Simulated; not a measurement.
# Si2Co3Hf, r2SCAN: a self-consistent calculation at fixed positions

Program: an electronic-structure code (development build), plane waves with its own PAW datasets. The cell is a known structure type with other elements put in, then strained and with its atoms displaced. It was generated, and needn't be a real material.

## Input

Lengths are in Å, energies in eV and positions fractional. Keys for the starting density, mixing and convergence are left out.

```yaml
crystal:
  lattice:
    - [2.793884, 4.625261, 0.094549]
    - [-2.578502, 4.50091, -0.014455]
    - [0.068375, 0.029007, 3.35405]
  atoms:
    - { symbol: Si, position: [0.299502, 0.311626, 0.079251] }
    - { symbol: Si, position: [0.729224, 0.621782, 0.059036] }
    - { symbol: Co, position: [0.557838, 0.443048, 0.556707] }
    - { symbol: Co, position: [0.474765, 0.991694, 0.476558] }
    - { symbol: Co, position: [0.977238, 0.533219, 0.535996] }
    - { symbol: Hf, position: [0.995341, 0.968965, 0.97377] }
kpoints:
  mp_grid: { grid: [4, 4, 5], shift: [0.5, 0.0, 0.0] }
magnetization:
  spin_polarized: false
scf:
  occupations: { method: gaussian, width: 0.0111 }
  lower_state_search: "off"
hamiltonian:
  pseudopotentials: { kind: paw }
  xc: r2scan
basis:
  ecutwfc: 500
```

## Result

- Free energy: -32406.5594 eV per cell, -5401.0932 eV per atom (its zero depends on the PAW datasets)
- Energy extrapolated to zero smearing: -32406.5593 eV per cell
- Valence electrons: 85
- k-points at the start of the run: 40
- Spin: not polarised

Electrons near each atom are the smooth valence density's integral over a sphere (radii in Å: Si 1.40, Co 1.39, Hf 1.40). The spheres may overlap, only waves up to 11 Å⁻¹ are summed, and the values aren't ionic charges.

| Atom | Electrons |
|---|---|
| Si 1 | 4.24 |
| Si 2 | 4.51 |
| Co 3 | 16.97 |
| Co 4 | 17.23 |
| Co 5 | 17.65 |
| Hf 6 | 23.74 |

Long-wave Fourier components of the smooth valence density, as its integral over the cell times exp(-iG·r), in electrons:

| h k l | d, Å | Re | Im |
|---|---|---|---|
| 1 0 0 | 4.720 | 6.58 | 5.86 |
| 1 1 0 | 4.559 | 3.15 | 2.16 |
| 0 1 0 | 4.533 | 4.78 | 2.25 |
| 0 0 1 | 3.352 | -17.9 | 7.44 |
| 1 0 1 | 2.791 | 24.3 | 0.17 |
| 0 1 -1 | 2.729 | 24.6 | 9.27 |
| 1 1 1 | 2.721 | 25.5 | 11.6 |
| 2 1 0 | 2.698 | 4.88 | 11.8 |
| 1 -1 0 | 2.682 | 2.89 | -16.4 |
| 1 1 -1 | 2.680 | 27.4 | -1.16 |
| 1 0 -1 | 2.678 | 28.3 | -6.54 |
| 0 1 1 | 2.662 | 24.9 | -1.54 |
| 1 2 0 | 2.594 | 4.38 | -3.42 |
| 2 0 0 | 2.360 | 42.6 | 0.29 |

This state isn't known to be the ground state.
